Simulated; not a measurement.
# NiSc, r2SCAN0: a self-consistent calculation at fixed positions

Program: an electronic-structure code (development build), plane waves with its own PAW datasets. The cell is a known structure type with other elements put in, then strained and with its atoms displaced. It was generated, and needn't be a real material.

## Input

Lengths are in Å, energies in eV and positions fractional. Keys for the starting density, mixing and convergence are left out.

```yaml
crystal:
  lattice:
    - [-0.008872, 2.544902, 2.540302]
    - [2.47875, 0.011376, 2.520055]
    - [2.496487, 2.542392, -0.006361]
  atoms:
    - { symbol: Ni, position: [0.507749, 0.471081, 0.524156], spin: 2.0 }
    - { symbol: Sc, position: [0.992286, 0.091849, 0.939122], spin: 0.0 }
kpoints:
  mp_grid: { grid: [4, 4, 4], shift: [0, 0, 0] }
magnetization:
  spin_polarized: true
scf:
  occupations: { method: fermi_dirac }
hamiltonian:
  pseudopotentials: { kind: paw }
  xc: r2scan0
basis:
  ecutwfc: 500
```

## Result

The hybrid ran on the mesh above. Its free energy and density were then corrected to a 6×6×6 mesh, by adding the change that an r2SCAN run showed between the two meshes.

- Free energy: -7981.8259 eV per cell, -3990.9130 eV per atom (its zero depends on the PAW datasets)
- Valence electrons: 29
- k-points at the start of the run: 36
- Spin: collinear
- Total spin moment of the cell: about 0.2 μB

Electrons near each atom are the smooth valence density's integral over a sphere (radii in Å: Ni 1.38, Sc 1.40). The spheres may overlap, only waves up to 11 Å⁻¹ are summed, and the values aren't ionic charges. The spin moments are the program's own, from other spheres that don't overlap.

| Atom | Electrons | Spin moment, μB |
|---|---|---|
| Ni 1 | 17.97 | 0.00 |
| Sc 2 | 9.76 | 0.08 |

Long-wave Fourier components of the smooth valence density, as the integral over the cell of the density times exp(-iG·r), in electrons:

| h k l | d, Å | Re | Im |
|---|---|---|---|
| 1 0 0 | 2.923 | -7.45 | 0.96 |
| 0 0 1 | 2.919 | -7.73 | 4.36 |
| 1 1 1 | 2.909 | -7.51 | -0.64 |
| 0 1 0 | 2.892 | -8.15 | -5.80 |
| 1 0 1 | 2.538 | 17.1 | -0.28 |
| 1 1 0 | 2.533 | 17.0 | -1.01 |
| 0 1 1 | 2.492 | 17.5 | -0.64 |
| 2 1 1 | 1.798 | 13.0 | -0.98 |
| 0 1 -1 | 1.788 | 11.0 | 0.34 |
| 1 0 -1 | 1.786 | 12.7 | -0.13 |
| 1 1 2 | 1.781 | 12.7 | -0.83 |
| 1 -1 0 | 1.775 | 12.0 | -0.20 |
| 1 2 1 | 1.767 | 11.9 | -0.68 |
| 2 1 0 | 1.532 | -5.79 | -1.79 |

This state isn't known to be the ground state. The atoms' spin moments are those before the correction to the finer mesh.
